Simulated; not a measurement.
# GaTiFe2, a composed functional: a self-consistent calculation at fixed positions

Program: an electronic-structure code (development build), plane waves with its own PAW datasets. The cell matches entry 1524873 of the Crystallography Open Database, at 1.048 times its volume per atom.

## Input

Lengths are in Å, energies in eV and positions fractional. Keys for the starting density, mixing and convergence are left out.

```yaml
crystal:
  lattice:
    - [0.0, 2.973318, 2.973318]
    - [2.973318, 0.0, 2.973318]
    - [2.973318, 2.973318, 0.0]
  atoms:
    - { symbol: Ga, position: [0.0, 0.0, 0.0] }
    - { symbol: Ti, position: [0.5, 0.5, 0.5] }
    - { symbol: Fe, position: [0.25, 0.25, 0.25] }
    - { symbol: Fe, position: [0.75, 0.75, 0.75] }
kpoints:
  mp_grid: { grid: [5, 5, 5], shift: [0.0, 0.0, 0.0] }
magnetization:
  spin_polarized: false
scf:
  occupations: { method: cold, width: 0.2605 }
  lower_state_search: "off"
hamiltonian:
  pseudopotentials: { kind: paw }
  xc: { exchange: { rpbe: 0.79, rpw86: 0.21 }, correlation: vwn5 }
basis:
  ecutwfc: 420
```

## Result

- Free energy: -15395.3035 eV per cell, -3848.8259 eV per atom (its zero depends on the PAW datasets)
- Energy extrapolated to zero smearing: -15395.3270 eV per cell
- Valence electrons: 57
- k-points at the start of the run: 10
- Spin: not polarised

Electrons near each atom are the smooth valence density's integral over a sphere (radii in Å: Ga 1.40, Ti 1.40, Fe 1.40). The spheres may overlap, only waves up to 11 Å⁻¹ are summed, and the values aren't ionic charges.

| Atom | Electrons |
|---|---|
| Ga 1 | 12.53 |
| Ti 2 | 11.17 |
| Fe 3 | 15.95 |
| Fe 4 | 15.95 |

Long-wave Fourier components of the smooth valence density, as the integral over the cell of the density times exp(-iG·r), in electrons:

| h k l | d, Å | Re | Im |
|---|---|---|---|
| 1 1 1 | 3.433 | 1.67 | 0.00 |
| 0 0 1 | 3.433 | 1.67 | 0.00 |
| 0 1 0 | 3.433 | 1.67 | 0.00 |
| 1 0 0 | 3.433 | 1.67 | 0.00 |
| 0 1 1 | 2.973 | -6.56 | 0.00 |
| 1 0 1 | 2.973 | -6.56 | 0.00 |
| 1 1 0 | 2.973 | -6.56 | 0.00 |
| 1 1 2 | 2.103 | 30.0 | 0.00 |
| 1 -1 0 | 2.103 | 30.0 | 0.00 |
| 1 2 1 | 2.103 | 30.0 | 0.00 |
| 2 1 1 | 2.103 | 30.0 | 0.00 |
| 0 1 -1 | 2.103 | 30.0 | 0.00 |
| 1 0 -1 | 2.103 | 30.0 | 0.00 |
| 1 -1 1 | 1.793 | 2.21 | 0.00 |

This state isn't known to be the ground state. Spin polarisation was switched off, and a magnetic state may lie much lower.
